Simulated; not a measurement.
# ZrCs2Cl6, a composed functional: a self-consistent calculation at fixed positions

Program: an electronic-structure code (development build), plane waves with its own PAW datasets. The cell is a known structure type with other elements put in, at an estimated volume, with no exact symmetry. It was generated, and needn't be a real material.

## Input

Lengths are in Å, energies in eV and positions fractional. Keys for the starting density, mixing and convergence are left out.

```yaml
crystal:
  lattice:
    - [-0.08220694, 5.43188787, 5.46206618]
    - [5.2522424, -0.14021505, 5.5200743]
    - [5.08023538, 5.31788897, 0.03179197]
  atoms:
    - { symbol: Zr, position: [0.990419, 0.017468, 0.964467] }
    - { symbol: Cs, position: [0.226202, 0.270478, 0.267648] }
    - { symbol: Cs, position: [0.755663, 0.799229, 0.721862] }
    - { symbol: Cl, position: [0.793375, 0.223561, 0.261924] }
    - { symbol: Cl, position: [0.277539, 0.722008, 0.228859] }
    - { symbol: Cl, position: [0.248207, 0.779064, 0.729838] }
    - { symbol: Cl, position: [0.739855, 0.26877, 0.772333] }
    - { symbol: Cl, position: [0.228585, 0.245217, 0.814765] }
    - { symbol: Cl, position: [0.738664, 0.763509, 0.246186] }
kpoints:
  mp_grid: { grid: [3, 3, 3], shift: [0.5, 0.0, 0.0] }
magnetization:
  spin_polarized: false
scf:
  occupations: { method: fermi_dirac }
  lower_state_search: "off"
hamiltonian:
  pseudopotentials: { kind: paw }
  xc: { exchange: pbe, correlation: vwn5 }
basis:
  ecutwfc: 420
```

## Result

- Free energy: -22303.5976 eV per cell, -2478.1775 eV per atom (its zero depends on the PAW datasets)
- Energy extrapolated to zero smearing: -22303.5975 eV per cell
- Valence electrons: 72
- k-points at the start of the run: 14
- Spin: not polarised

Electrons near each atom are the smooth valence density's integral over a sphere (radii in Å: Zr 1.40, Cs 1.40, Cl 1.28). The spheres may overlap, only waves up to 11 Å⁻¹ are summed, and the values aren't ionic charges.

| Atom | Electrons |
|---|---|
| Zr 1 | 9.67 |
| Cs 2 | 6.69 |
| Cs 3 | 6.69 |
| Cl 4 | 6.22 |
| Cl 5 | 6.18 |
| Cl 6 | 6.22 |
| Cl 7 | 6.24 |
| Cl 8 | 6.21 |
| Cl 9 | 6.18 |

Long-wave Fourier components of the smooth valence density, as the integral over the cell of the density times exp(-iG·r), in electrons:

| h k l | d, Å | Re | Im |
|---|---|---|---|
| 0 1 0 | 6.347 | 11.8 | -1.29 |
| 1 0 0 | 6.257 | 11.4 | 0.46 |
| 1 1 1 | 6.126 | 8.48 | 1.66 |
| 0 0 1 | 6.076 | 10.3 | 1.21 |
| 1 1 0 | 5.474 | 8.60 | -1.25 |
| 1 0 1 | 5.440 | 7.35 | -0.06 |
| 0 1 1 | 5.202 | 7.62 | 0.90 |
| 0 1 -1 | 3.867 | 6.01 | -6.68 |
| 1 -1 0 | 3.853 | 7.18 | 6.78 |
| 2 1 1 | 3.851 | 6.05 | -0.21 |
| 1 2 1 | 3.803 | 5.86 | -0.04 |
| 1 0 -1 | 3.740 | 6.72 | -2.58 |
| 1 1 2 | 3.674 | 5.47 | 0.44 |
| 1 -1 1 | 3.323 | 11.1 | 1.71 |

This state isn't known to be the ground state.
